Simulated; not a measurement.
# Pd2O2, PBE +U: a self-consistent calculation at fixed positions

Program: an electronic-structure code (development build), plane waves with its own PAW datasets. The cell is a known structure type with other elements put in, at an estimated volume. It was generated, and needn't be a real material.

## Input

Lengths are in Å, energies in eV and positions fractional. Keys for the starting density, mixing and convergence are left out.

```yaml
crystal:
  lattice:
    - [4.52462533, 2.26231267, 2.26231267]
    - [2.26231267, 4.52462533, 2.26231267]
    - [2.26231267, 2.26231267, 4.52462533]
  atoms:
    - { symbol: Pd, position: [0.0, 0.0, 0.0], spin: 2.0 }
    - { symbol: Pd, position: [0.5, 0.5, 0.5], spin: 2.0 }
    - { symbol: O, position: [0.25, 0.25, 0.25] }
    - { symbol: O, position: [0.75, 0.75, 0.75] }
kpoints:
  mp_grid: { grid: [7, 7, 7], shift: [0.0, 0.0, 0.0] }
magnetization:
  spin_polarized: true
scf:
  occupations: { method: fermi_dirac }
hamiltonian:
  pseudopotentials: { kind: paw }
  xc: pbe
  hubbard:
    projectors: all-electron-ortho-atomic
    sites: [{ species: Pd, l: d, u_eff: 3.54 }]
basis:
  ecutwfc: 420
```

## Result

- Free energy: -15073.1162 eV per cell, -3768.2790 eV per atom (its zero depends on the PAW datasets)
- Energy extrapolated to zero smearing: -15073.1153 eV per cell
- Valence electrons: 48
- k-points at the start of the run: 172 (the crystal's symmetry wasn't imposed)
- Spin: collinear
- Total spin moment of the cell: about 0.0 μB

Electrons near each atom are the smooth valence density's integral over a sphere (radii in Å: Pd 1.40, O 0.95). The spheres may overlap, only waves up to 11 Å⁻¹ are summed, and the values aren't ionic charges. The spin moments are the program's own, from other spheres that don't overlap.

| Atom | Electrons | Spin moment, μB |
|---|---|---|
| Pd 1 | 17.09 | -1.04 |
| Pd 2 | 17.09 | 1.04 |
| O 3 | 5.56 | 0.00 |
| O 4 | 5.56 | 0.00 |

Long-wave Fourier components of the smooth valence density, as the integral over the cell of the density times exp(-iG·r), in electrons:

| h k l | d, Å | Re | Im |
|---|---|---|---|
| 2 2 2 | 2.612 | 12.6 | 0.00 |
| 0 1 1 | 2.612 | 12.6 | 0.00 |
| 1 0 1 | 2.612 | 12.6 | 0.00 |
| 1 1 0 | 2.612 | 12.6 | 0.00 |
| 2 1 1 | 2.262 | 24.5 | 0.00 |
| 1 1 2 | 2.262 | 24.5 | 0.00 |
| 1 2 1 | 2.262 | 24.5 | 0.00 |
| 2 3 3 | 1.600 | 14.0 | 0.00 |
| 3 2 3 | 1.600 | 14.0 | 0.00 |
| 3 3 2 | 1.600 | 14.0 | 0.00 |
| 1 0 -1 | 1.600 | 14.0 | 0.00 |
| 1 -1 0 | 1.600 | 14.0 | 0.00 |
| 0 1 -1 | 1.600 | 14.0 | 0.00 |
| 3 4 3 | 1.364 | 3.68 | 0.00 |

This state isn't known to be the ground state.
